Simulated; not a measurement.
# Ce4Sb4Au4, PBE: a self-consistent calculation at fixed positions

Program: an electronic-structure code (development build), plane waves with its own PAW datasets. The cell matches entry 4123311 of the Crystallography Open Database, at 1.032 times its volume per atom.

## Input

Lengths are in Å, energies in eV and positions fractional. Keys for the starting density, mixing and convergence are left out.

```yaml
crystal:
  lattice:
    - [4.662808, 0.0, 0.0]
    - [-2.331399, 4.038113, 0.0]
    - [0.0, 0.0, 16.810659]
  atoms:
    - { symbol: Ce, position: [0.0, 0.0, 0.0] }
    - { symbol: Ce, position: [0.0, 0.0, 0.5] }
    - { symbol: Sb, position: [0.33333, 0.66667, 0.11244] }
    - { symbol: Sb, position: [0.66667, 0.33333, 0.61244] }
    - { symbol: Sb, position: [0.33333, 0.66667, 0.38756] }
    - { symbol: Sb, position: [0.66667, 0.33333, 0.88756] }
    - { symbol: Au, position: [0.66667, 0.33333, 0.15846] }
    - { symbol: Au, position: [0.33333, 0.66667, 0.65846] }
    - { symbol: Au, position: [0.66667, 0.33333, 0.34154] }
    - { symbol: Au, position: [0.33333, 0.66667, 0.84154] }
    - { symbol: Ce, position: [0.0, 0.0, 0.25] }
    - { symbol: Ce, position: [0.0, 0.0, 0.75] }
kpoints:
  mp_grid: { grid: [5, 5, 1], shift: [0.0, 0.0, 0.0] }
magnetization:
  spin_polarized: false
scf:
  occupations: { method: fermi_dirac }
  lower_state_search: "off"
hamiltonian:
  pseudopotentials: { kind: paw }
  xc: pbe
basis:
  ecutwfc: 420
```

## Result

- Free energy: -104847.7054 eV per cell, -8737.3088 eV per atom (its zero depends on the PAW datasets)
- Energy extrapolated to zero smearing: -104847.1217 eV per cell
- Valence electrons: 184
- k-points at the start of the run: 5
- Spin: not polarised

Electrons near each atom are the smooth valence density's integral over a sphere (radii in Å: Ce 1.40, Sb 1.40, Au 1.40). The spheres may overlap, only waves up to 11 Å⁻¹ are summed, and the values aren't ionic charges.

| Atom | Electrons |
|---|---|
| Ce 1 | 9.27 |
| Ce 2 | 9.27 |
| Sb 3 | 13.20 |
| Sb 4 | 13.20 |
| Sb 5 | 13.20 |
| Sb 6 | 13.20 |
| Au 7 | 17.92 |
| Au 8 | 17.92 |
| Au 9 | 17.92 |
| Au 10 | 17.92 |
| Ce 11 | 9.30 |
| Ce 12 | 9.30 |

Long-wave Fourier components of the smooth valence density, as its integral over the cell times exp(-iG·r), in electrons:

| h k l | d, Å | Re | Im |
|---|---|---|---|
| 0 0 2 | 8.405 | -20.4 | 0.00 |
| 0 0 4 | 4.203 | -53.1 | 0.00 |
| 0 1 0 | 4.038 | -23.7 | 0.00 |
| 1 0 0 | 4.038 | -23.7 | 0.00 |
| 1 -1 0 | 4.038 | -23.7 | 0.00 |
| 1 0 1 | 3.926 | 17.1 | 0.00 |
| 1 0 -1 | 3.926 | -17.1 | 0.00 |
| 1 -1 1 | 3.926 | -17.1 | 0.00 |
| 1 -1 -1 | 3.926 | 17.1 | 0.00 |
| 0 1 1 | 3.926 | -17.1 | 0.00 |
| 0 1 -1 | 3.926 | 17.1 | 0.00 |
| 0 1 2 | 3.640 | 7.78 | 0.00 |
| 0 1 -2 | 3.640 | 7.78 | 0.00 |
| 1 0 2 | 3.640 | 7.78 | 0.00 |

This state isn't known to be the ground state.
